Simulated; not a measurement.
# Nb2Cs4Se8Ag2, PBEsol: a self-consistent calculation at fixed positions

Program: an electronic-structure code (development build), plane waves with its own PAW datasets. The cell matches entry 1509286 of the Crystallography Open Database, at 1.026 times its volume per atom.

## Input

Lengths are in Å, energies in eV and positions fractional. Keys for the starting density, mixing and convergence are left out.

```yaml
crystal:
  lattice:
    - [0.0, 7.29746994, 12.73136986]
    - [3.0807394, 0.0, 12.73136986]
    - [3.0807394, 7.29746994, 0.0]
  atoms:
    - { symbol: Nb, position: [0.625, 0.625, 0.625] }
    - { symbol: Nb, position: [0.375, 0.375, 0.375] }
    - { symbol: Cs, position: [0.1951, 0.1951, 0.5549] }
    - { symbol: Cs, position: [0.5549, 0.5549, 0.1951] }
    - { symbol: Cs, position: [0.8049, 0.8049, 0.4451] }
    - { symbol: Cs, position: [0.4451, 0.4451, 0.8049] }
    - { symbol: Se, position: [0.8025, 0.5593, 0.2507] }
    - { symbol: Se, position: [0.5593, 0.8025, 0.8875] }
    - { symbol: Se, position: [0.8875, 0.2507, 0.5593] }
    - { symbol: Se, position: [0.2507, 0.8875, 0.8025] }
    - { symbol: Se, position: [0.1975, 0.4407, 0.7493] }
    - { symbol: Se, position: [0.4407, 0.1975, 0.1125] }
    - { symbol: Se, position: [0.1125, 0.7493, 0.4407] }
    - { symbol: Se, position: [0.7493, 0.1125, 0.1975] }
    - { symbol: Ag, position: [0.125, 0.125, 0.125] }
    - { symbol: Ag, position: [0.875, 0.875, 0.875] }
kpoints:
  mp_grid: { grid: [3, 3, 3], shift: [0.0, 0.5, 0.5] }
magnetization:
  spin_polarized: false
scf:
  occupations: { method: methfessel_paxton, width: 0.013 }
  lower_state_search: "off"
hamiltonian:
  pseudopotentials: { kind: paw }
  xc: pbesol
basis:
  ecutwfc: 420
```

## Result

- Free energy: -89787.1289 eV per cell, -5611.6956 eV per atom (its zero depends on the PAW datasets)
- Energy extrapolated to zero smearing: -89787.1289 eV per cell
- Valence electrons: 228
- k-points at the start of the run: 8
- Spin: not polarised

Electrons near each atom are the smooth valence density's integral over a sphere (radii in Å: Nb 1.40, Cs 1.40, Se 1.40, Ag 1.40). The spheres may overlap, only waves up to 11 Å⁻¹ are summed, and the values aren't ionic charges.

| Atom | Electrons |
|---|---|
| Nb 1 | 11.44 |
| Nb 2 | 11.44 |
| Cs 3 | 6.68 |
| Cs 4 | 6.68 |
| Cs 5 | 6.68 |
| Cs 6 | 6.68 |
| Se 7 | 15.05 |
| Se 8 | 15.05 |
| Se 9 | 15.05 |
| Se 10 | 15.05 |
| Se 11 | 15.05 |
| Se 12 | 15.05 |
| Se 13 | 15.05 |
| Se 14 | 15.05 |
| Ag 15 | 18.11 |
| Ag 16 | 18.11 |

Long-wave Fourier components of the smooth valence density, as its integral over the cell times exp(-iG·r), in electrons:

| h k l | d, Å | Re | Im |
|---|---|---|---|
| 2 2 0 | 6.366 | -70.3 | 0.00 |
| 2 1 1 | 6.331 | -68.2 | 0.00 |
| 0 1 -1 | 6.331 | 68.2 | 0.00 |
| 0 1 0 | 5.540 | 5.54 | 0.00 |
| 1 1 1 | 5.540 | -5.54 | 0.00 |
| 0 0 1 | 5.540 | 5.54 | 0.00 |
| 1 0 0 | 5.540 | 5.54 | 0.00 |
| 1 2 0 | 4.718 | 19.8 | 0.00 |
| 2 2 1 | 4.718 | 19.8 | 0.00 |
| 1 1 -1 | 4.718 | -19.8 | 0.00 |
| 2 1 0 | 4.718 | 19.8 | 0.00 |
| 3 3 1 | 3.791 | 40.0 | 0.00 |
| 2 3 0 | 3.791 | -40.0 | 0.00 |
| 2 2 -1 | 3.791 | -40.0 | 0.00 |

This state isn't known to be the ground state.
